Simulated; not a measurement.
# ZnNiCu2, a composed functional: a self-consistent calculation at fixed positions

Program: an electronic-structure code (development build), plane waves with its own PAW datasets. The cell is strained, with displaced atoms. It was generated, and needn't be a real material.

## Input

Lengths are in Å, energies in eV and positions fractional. Keys for the starting density, mixing and convergence are left out.

```yaml
crystal:
  lattice:
    - [3.579239, 0.097054, 0.048816]
    - [0.097054, 3.555967, -0.001037]
    - [0.048816, -0.001037, 3.621885]
  atoms:
    - { symbol: Zn, position: [0.484824, 0.54257, 0.992199], spin: 0.0 }
    - { symbol: Ni, position: [0.986646, 0.00117, 0.955602], spin: 2.0 }
    - { symbol: Cu, position: [0.011485, 0.496794, 0.503072], spin: 1.0 }
    - { symbol: Cu, position: [0.522158, 0.020959, 0.477254], spin: 1.0 }
kpoints:
  mp_grid: { grid: [5, 5, 5], shift: [0, 0, 0] }
magnetization:
  spin_polarized: true
scf:
  occupations: { method: fermi_dirac }
hamiltonian:
  pseudopotentials: { kind: paw }
  xc: { exchange: pbe, correlation: pbe, exx: { coeff: 0.446 } }
basis:
  ecutwfc: 420
```

## Result

- Free energy: -22403.0570 eV per cell, -5600.7643 eV per atom (its zero depends on the PAW datasets)
- Energy extrapolated to zero smearing: -22403.0566 eV per cell
- Valence electrons: 68
- k-points at the start of the run: 63
- Spin: collinear
- Total spin moment of the cell: about 0.1 μB

Electrons near each atom are the smooth valence density's integral over a sphere (radii in Å: Zn 1.40, Ni 1.38, Cu 1.40). The spheres may overlap, only waves up to 11 Å⁻¹ are summed, and the values aren't ionic charges. The spin moments are the program's own, from other spheres that don't overlap.

| Atom | Electrons | Spin moment, μB |
|---|---|---|
| Zn 1 | 11.64 | 0.00 |
| Ni 2 | 17.97 | 0.06 |
| Cu 3 | 18.92 | 0.01 |
| Cu 4 | 18.92 | 0.01 |

Long-wave Fourier components of the smooth valence density, as the integral over the cell of the density times exp(-iG·r), in electrons:

| h k l | d, Å | Re | Im |
|---|---|---|---|
| 0 0 1 | 3.621 | -7.81 | 2.62 |
| 1 0 0 | 3.574 | 5.71 | 1.41 |
| 0 1 0 | 3.552 | 5.79 | -0.04 |
| 1 1 0 | 2.591 | -6.42 | 4.01 |
| 1 0 1 | 2.579 | 4.22 | 4.68 |
| 0 1 -1 | 2.538 | 5.23 | 3.04 |
| 0 1 1 | 2.534 | 4.58 | 4.89 |
| 1 0 -1 | 2.510 | 4.10 | -5.78 |
| 1 -1 0 | 2.454 | -7.14 | 5.08 |
| 1 1 1 | 2.126 | 40.9 | 0.65 |
| 1 1 -1 | 2.089 | 39.9 | -8.80 |
| 1 -1 1 | 2.050 | 39.2 | 6.80 |
| 1 -1 -1 | 2.013 | 39.4 | -2.56 |
| 0 0 2 | 1.810 | 34.8 | 8.29 |

This state isn't known to be the ground state.
